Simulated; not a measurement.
# Li4Be2Si2O8, r2SCAN: a self-consistent calculation at fixed positions

Program: an electronic-structure code (development build), plane waves with its own PAW datasets. The cell is a slab in vacuum. It was generated, and needn't be a real material.

## Input

Lengths are in Å, energies in eV and positions fractional. Keys for the starting density, mixing and convergence are left out.

```yaml
crystal:
  lattice:
    - [6.884452, 0.0, 0.0]
    - [3.231096, 7.079543, 0.0]
    - [0.0, 0.0, 19.73631415]
  atoms:
    - { symbol: Li, position: [0.299937, 0.651934, 0.48375265] }
    - { symbol: Li, position: [0.092642, 0.227914, 0.53271557] }
    - { symbol: Li, position: [0.526371, 0.86021, 0.51007413] }
    - { symbol: Li, position: [0.749024, 0.2808, 0.45562342] }
    - { symbol: Be, position: [0.355224, 0.259532, 0.43067819] }
    - { symbol: Be, position: [0.926119, 0.914833, 0.53194351] }
    - { symbol: Si, position: [0.512965, 0.2172, 0.56861432] }
    - { symbol: Si, position: [0.933343, 0.562166, 0.46895229] }
    - { symbol: O, position: [0.258868, 0.106581, 0.46441249] }
    - { symbol: O, position: [0.047899, 0.687788, 0.51209762] }
    - { symbol: O, position: [0.480834, 0.669176, 0.56619646] }
    - { symbol: O, position: [0.936, 0.00753, 0.45905921] }
    - { symbol: O, position: [0.882006, 0.382341, 0.52435314] }
    - { symbol: O, position: [0.690296, 0.957757, 0.56932181] }
    - { symbol: O, position: [0.4824, 0.308491, 0.48727559] }
    - { symbol: O, position: [0.690621, 0.730267, 0.43877537] }
kpoints:
  mp_grid: { grid: [3, 3, 1], shift: [0.5, 0.5, 0.0] }
magnetization:
  spin_polarized: false
scf:
  occupations: { method: gaussian, width: 0.0206 }
  lower_state_search: "off"
hamiltonian:
  pseudopotentials: { kind: paw }
  xc: r2scan
efield:
  axis: 3
  dipole_correction: true
  amplitude: -0.169
basis:
  ecutwfc: 500
```

## Result

- Free energy: -6829.4633 eV per cell, -426.8415 eV per atom (its zero depends on the PAW datasets)
- Energy extrapolated to zero smearing: -6829.4619 eV per cell
- Valence electrons: 72
- k-points at the start of the run: 5
- Spin: not polarised

Electrons near each atom are the smooth valence density's integral over a sphere (radii in Å: Li 1.40, Be 1.31, Si 1.40, O 0.95). The spheres may overlap, only waves up to 11 Å⁻¹ are summed, and the values aren't ionic charges.

| Atom | Electrons |
|---|---|
| Li 1 | 3.38 |
| Li 2 | 5.35 |
| Li 3 | 3.59 |
| Li 4 | 3.44 |
| Be 5 | 2.69 |
| Be 6 | 3.34 |
| Si 7 | 3.67 |
| Si 8 | 4.39 |
| O 9 | 5.54 |
| O 10 | 5.83 |
| O 11 | 5.31 |
| O 12 | 5.51 |
| O 13 | 5.67 |
| O 14 | 5.66 |
| O 15 | 5.85 |
| O 16 | 5.61 |

Long-wave Fourier components of the smooth valence density, as its integral over the cell times exp(-iG·r), in electrons:

| h k l | d, Å | Re | Im |
|---|---|---|---|
| 0 0 1 | 19.736 | -68.3 | 1.00 |
| 0 0 2 | 9.868 | 58.2 | -1.30 |
| 0 1 0 | 7.080 | 2.99 | 1.46 |
| 0 1 1 | 6.664 | -3.45 | -1.52 |
| 0 1 -1 | 6.664 | -1.55 | -0.52 |
| 0 0 3 | 6.579 | -44.2 | 0.55 |
| 1 0 0 | 6.263 | -1.90 | 8.37 |
| 1 1 0 | 6.118 | -4.73 | 1.17 |
| 1 0 1 | 5.970 | 0.19 | -10.5 |
| 1 0 -1 | 5.970 | 1.90 | -4.34 |
| 1 1 1 | 5.844 | 2.90 | -0.44 |
| 1 1 -1 | 5.844 | 5.50 | -1.74 |
| 0 1 2 | 5.752 | 3.06 | 1.01 |
| 0 1 -2 | 5.752 | -0.76 | -1.47 |

This state isn't known to be the ground state.
